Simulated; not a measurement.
# IrLiGa2Sr2RuO4, r2SCAN +U: a self-consistent calculation at fixed positions

Program: an electronic-structure code (development build), plane waves with its own PAW datasets. The cell is a stack of two films. It was generated, and needn't be a real material.

## Input

Lengths are in Å, energies in eV and positions fractional. Keys for the starting density, mixing and convergence are left out.

```yaml
crystal:
  lattice:
    - [4.171098, -0.00546, 0.00055]
    - [-0.00546, 4.195457, 0.02782]
    - [0.001327, 0.067126, 9.988347]
  atoms:
    - { symbol: Ir, position: [0.104828, 0.711074, 0.254062], spin: 1.0 }
    - { symbol: Li, position: [0.568513, 0.233114, 0.245742], spin: 0.0 }
    - { symbol: Ga, position: [0.092918, 0.226882, 0.086148], spin: 0.0 }
    - { symbol: Ga, position: [0.561762, 0.719954, 0.076008], spin: 0.0 }
    - { symbol: Sr, position: [0.720709, 0.023788, 0.488168], spin: 0.0 }
    - { symbol: Sr, position: [0.217724, 0.508138, 0.723742], spin: 0.0 }
    - { symbol: Ru, position: [0.716973, 0.031083, 0.901117], spin: -2.0 }
    - { symbol: O, position: [0.229828, 0.01568, 0.912132], spin: 0.0 }
    - { symbol: O, position: [0.744178, 0.521565, 0.893649], spin: 0.0 }
    - { symbol: O, position: [0.719113, 0.015906, 0.707115], spin: 0.0 }
    - { symbol: O, position: [0.220506, 0.533921, 0.498411], spin: 0.0 }
kpoints:
  mp_grid: { grid: [4, 4, 2], shift: [0.0, 0.0, 0.5] }
magnetization:
  spin_polarized: true
scf:
  occupations: { method: fermi_dirac, width: 0.0104 }
hamiltonian:
  pseudopotentials: { kind: paw }
  xc: r2scan
  hubbard:
    projectors: all-electron-ortho-atomic
    sites: [{ species: Ru, l: d, u_eff: 3.84 }]
basis:
  ecutwfc: 500
```

## Result

- Free energy: -35008.6317 eV per cell, -3182.6029 eV per atom (its zero depends on the PAW datasets)
- Energy extrapolated to zero smearing: -35008.6317 eV per cell
- Valence electrons: 106
- k-points at the start of the run: 16
- Spin: collinear
- Total spin moment of the cell: about -1.0 μB

Electrons near each atom are the smooth valence density's integral over a sphere (radii in Å: Ir 1.40, Li 1.40, Ga 1.40, Sr 1.40, Ru 1.40, O 0.95). The spheres may overlap, only waves up to 11 Å⁻¹ are summed, and the values aren't ionic charges. The spin moments are the program's own, from other spheres that don't overlap.

| Atom | Electrons | Spin moment, μB |
|---|---|---|
| Ir 1 | 15.80 | 0.09 |
| Li 2 | 2.86 | 0.01 |
| Ga 3 | 12.14 | 0.01 |
| Ga 4 | 12.28 | 0.00 |
| Sr 5 | 8.13 | 0.00 |
| Sr 6 | 8.09 | 0.00 |
| Ru 7 | 15.53 | -0.72 |
| O 8 | 5.72 | -0.03 |
| O 9 | 5.70 | 0.01 |
| O 10 | 5.72 | -0.07 |
| O 11 | 5.55 | -0.02 |

Eigenvalues of the Hubbard occupation matrices (spin up; spin down):

- Ru 7 4d: 0.18 0.29 0.44 0.90 0.98; 0.33 0.61 0.92 0.98 0.99

Long-wave Fourier components of the smooth valence density, as its integral over the cell times exp(-iG·r), in electrons:

| h k l | d, Å | Re | Im |
|---|---|---|---|
| 0 0 1 | 9.988 | 25.3 | -1.65 |
| 0 0 2 | 4.994 | 4.24 | 0.10 |
| 0 1 0 | 4.195 | 8.49 | 8.13 |
| 1 0 0 | 4.171 | 5.30 | 3.07 |
| 0 1 1 | 3.886 | 18.5 | 5.62 |
| 0 1 -1 | 3.849 | -2.49 | -9.36 |
| 1 0 1 | 3.849 | -16.1 | -2.08 |
| 1 0 -1 | 3.849 | 10.8 | 15.2 |
| 0 0 3 | 3.329 | -8.12 | 3.84 |
| 0 1 2 | 3.233 | 7.65 | 1.23 |
| 1 0 2 | 3.202 | -19.5 | 7.53 |
| 1 0 -2 | 3.201 | 2.25 | 9.35 |
| 0 1 -2 | 3.191 | 6.84 | -16.5 |
| 1 -1 0 | 2.962 | -5.37 | 24.0 |

This state isn't known to be the ground state.
